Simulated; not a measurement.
# H8Os2Mg4, a composed functional: a self-consistent calculation at fixed positions

Program: an electronic-structure code (development build), plane waves with its own PAW datasets. The cell is a known structure type with other elements put in, at an estimated volume. It was generated, and needn't be a real material.

## Input

Lengths are in Å, energies in eV and positions fractional. Keys for the starting density, mixing and convergence are left out.

```yaml
crystal:
  lattice:
    - [3.31113266, 3.26831607, 0.0]
    - [3.31113266, -3.26831607, 0.0]
    - [0.37921077, 0.0, -6.71963073]
  atoms:
    - { symbol: H, position: [0.272, 0.272, 0.513] }
    - { symbol: H, position: [0.728, 0.728, 0.487] }
    - { symbol: Os, position: [0.0, 0.0, 0.0] }
    - { symbol: H, position: [0.253, 0.253, 0.881] }
    - { symbol: H, position: [0.747, 0.747, 0.119] }
    - { symbol: H, position: [0.42, 0.42, 0.284] }
    - { symbol: H, position: [0.58, 0.58, 0.716] }
    - { symbol: H, position: [0.223, 0.777, 0.0] }
    - { symbol: H, position: [0.777, 0.223, 0.0] }
    - { symbol: Os, position: [0.5, 0.5, 0.5] }
    - { symbol: Mg, position: [0.57, 0.02, 0.755] }
    - { symbol: Mg, position: [0.98, 0.43, 0.245] }
    - { symbol: Mg, position: [0.43, 0.98, 0.245] }
    - { symbol: Mg, position: [0.02, 0.57, 0.755] }
kpoints:
  mp_grid: { grid: [4, 4, 3], shift: [0.5, 0.5, 0.0] }
magnetization:
  spin_polarized: false
scf:
  occupations: { method: fermi_dirac }
hamiltonian:
  pseudopotentials: { kind: paw }
  xc:
    exchange: { pbe: { weight: 1.0, kappa: 1.217, mu: 0.214 } }
    correlation: { lda: 1.0 }
basis:
  ecutwfc: 420
```

## Result

- Free energy: -30826.1440 eV per cell, -2201.8674 eV per atom (its zero depends on the PAW datasets)
- Energy extrapolated to zero smearing: -30826.1075 eV per cell
- Valence electrons: 80
- k-points at the start of the run: 16
- Spin: not polarised

Electrons near each atom are the smooth valence density's integral over a sphere (radii in Å: H 0.66, Os 1.40, Mg 1.40). The spheres may overlap, only waves up to 11 Å⁻¹ are summed, and the values aren't ionic charges.

| Atom | Electrons |
|---|---|
| H 1 | 0.85 |
| H 2 | 0.85 |
| Os 3 | 15.66 |
| H 4 | 0.73 |
| H 5 | 0.73 |
| H 6 | 0.82 |
| H 7 | 0.82 |
| H 8 | 0.91 |
| H 9 | 0.91 |
| Os 10 | 15.72 |
| Mg 11 | 8.99 |
| Mg 12 | 8.99 |
| Mg 13 | 8.99 |
| Mg 14 | 8.99 |

Long-wave Fourier components of the smooth valence density, as its integral over the cell times exp(-iG·r), in electrons:

| h k l | d, Å | Re | Im |
|---|---|---|---|
| 0 0 1 | 6.720 | 2.16 | 0.00 |
| 0 1 0 | 4.648 | -0.06 | 0.00 |
| 1 0 0 | 4.648 | -0.06 | 0.00 |
| 0 1 1 | 3.896 | 19.6 | 0.00 |
| 1 0 1 | 3.896 | 19.6 | 0.00 |
| 0 1 -1 | 3.754 | 27.2 | 0.00 |
| 1 0 -1 | 3.754 | 27.2 | 0.00 |
| 0 0 2 | 3.360 | -7.33 | 0.00 |
| 1 1 0 | 3.306 | -5.40 | 0.00 |
| 1 -1 0 | 3.268 | -4.88 | 0.00 |
| 1 1 1 | 3.035 | -13.2 | 0.00 |
| 1 -1 1 | 2.939 | -2.86 | 0.00 |
| 1 -1 -1 | 2.939 | -2.86 | 0.00 |
| 1 1 -1 | 2.902 | 14.8 | 0.00 |

This state isn't known to be the ground state.
